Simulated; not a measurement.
# Pd10In4, r2SCAN: a self-consistent calculation at fixed positions

Program: an electronic-structure code (development build), plane waves with its own PAW datasets. The cell is a known structure type with other elements put in, at an estimated volume. It was generated, and needn't be a real material.

## Input

Lengths are in Å, energies in eV and positions fractional. Keys for the starting density, mixing and convergence are left out.

```yaml
crystal:
  lattice:
    - [0.0, 5.691959, 0.0]
    - [7.345889, -2.845979, 0.0]
    - [0.771991, 0.0, -6.243192]
  atoms:
    - { symbol: Pd, position: [0.7853, 0.4254, 0.6862] }
    - { symbol: Pd, position: [0.3599, 0.5746, 0.8138] }
    - { symbol: Pd, position: [0.2147, 0.5746, 0.3138] }
    - { symbol: Pd, position: [0.6401, 0.4254, 0.1862] }
    - { symbol: Pd, position: [0.191, 0.1916, 0.5787] }
    - { symbol: Pd, position: [0.9994, 0.8084, 0.9213] }
    - { symbol: Pd, position: [0.809, 0.8084, 0.4213] }
    - { symbol: Pd, position: [0.0006, 0.1916, 0.0787] }
    - { symbol: In, position: [0.417, 0.212, 0.923] }
    - { symbol: In, position: [0.205, 0.788, 0.577] }
    - { symbol: In, position: [0.583, 0.788, 0.077] }
    - { symbol: In, position: [0.795, 0.212, 0.423] }
    - { symbol: Pd, position: [0.5727, 0.0, 0.75] }
    - { symbol: Pd, position: [0.4273, 0.0, 0.25] }
kpoints:
  mp_grid: { grid: [4, 3, 3], shift: [0.0, 0.0, 0.0] }
magnetization:
  spin_polarized: false
scf:
  occupations: { method: fermi_dirac }
  lower_state_search: "off"
hamiltonian:
  pseudopotentials: { kind: paw }
  xc: r2scan
basis:
  ecutwfc: 500
```

## Result

- Free energy: -92304.5570 eV per cell, -6593.1826 eV per atom (its zero depends on the PAW datasets)
- Energy extrapolated to zero smearing: -92304.4758 eV per cell
- Valence electrons: 232
- k-points at the start of the run: 19
- Spin: not polarised

Electrons near each atom are the smooth valence density's integral over a sphere (radii in Å: Pd 1.40, In 1.40). The spheres may overlap, only waves up to 11 Å⁻¹ are summed, and the values aren't ionic charges.

| Atom | Electrons |
|---|---|
| Pd 1 | 17.24 |
| Pd 2 | 17.24 |
| Pd 3 | 17.24 |
| Pd 4 | 17.24 |
| Pd 5 | 17.21 |
| Pd 6 | 17.21 |
| Pd 7 | 17.21 |
| Pd 8 | 17.21 |
| In 9 | 11.95 |
| In 10 | 11.95 |
| In 11 | 11.95 |
| In 12 | 11.95 |
| Pd 13 | 17.51 |
| Pd 14 | 17.51 |

Long-wave Fourier components of the smooth valence density, as its integral over the cell times exp(-iG·r), in electrons:

| h k l | d, Å | Re | Im |
|---|---|---|---|
| 0 1 0 | 7.290 | 8.74 | 0.00 |
| 1 0 0 | 5.302 | -11.0 | 0.00 |
| 1 -1 0 | 5.302 | -11.0 | 0.00 |
| 1 0 1 | 4.133 | -5.26 | 0.00 |
| 1 -1 -1 | 4.133 | 5.26 | 0.00 |
| 1 -1 1 | 3.955 | 19.7 | 0.00 |
| 1 0 -1 | 3.955 | -19.6 | 0.00 |
| 1 1 0 | 3.696 | 2.32 | 0.00 |
| 1 -2 0 | 3.696 | 2.32 | 0.00 |
| 0 2 0 | 3.645 | -12.7 | 0.00 |
| 1 1 1 | 3.319 | -0.52 | 0.00 |
| 1 -2 -1 | 3.319 | 0.52 | 0.00 |
| 0 0 2 | 3.122 | -13.5 | 0.00 |
| 1 1 -1 | 3.058 | 12.4 | 0.00 |

This state isn't known to be the ground state.
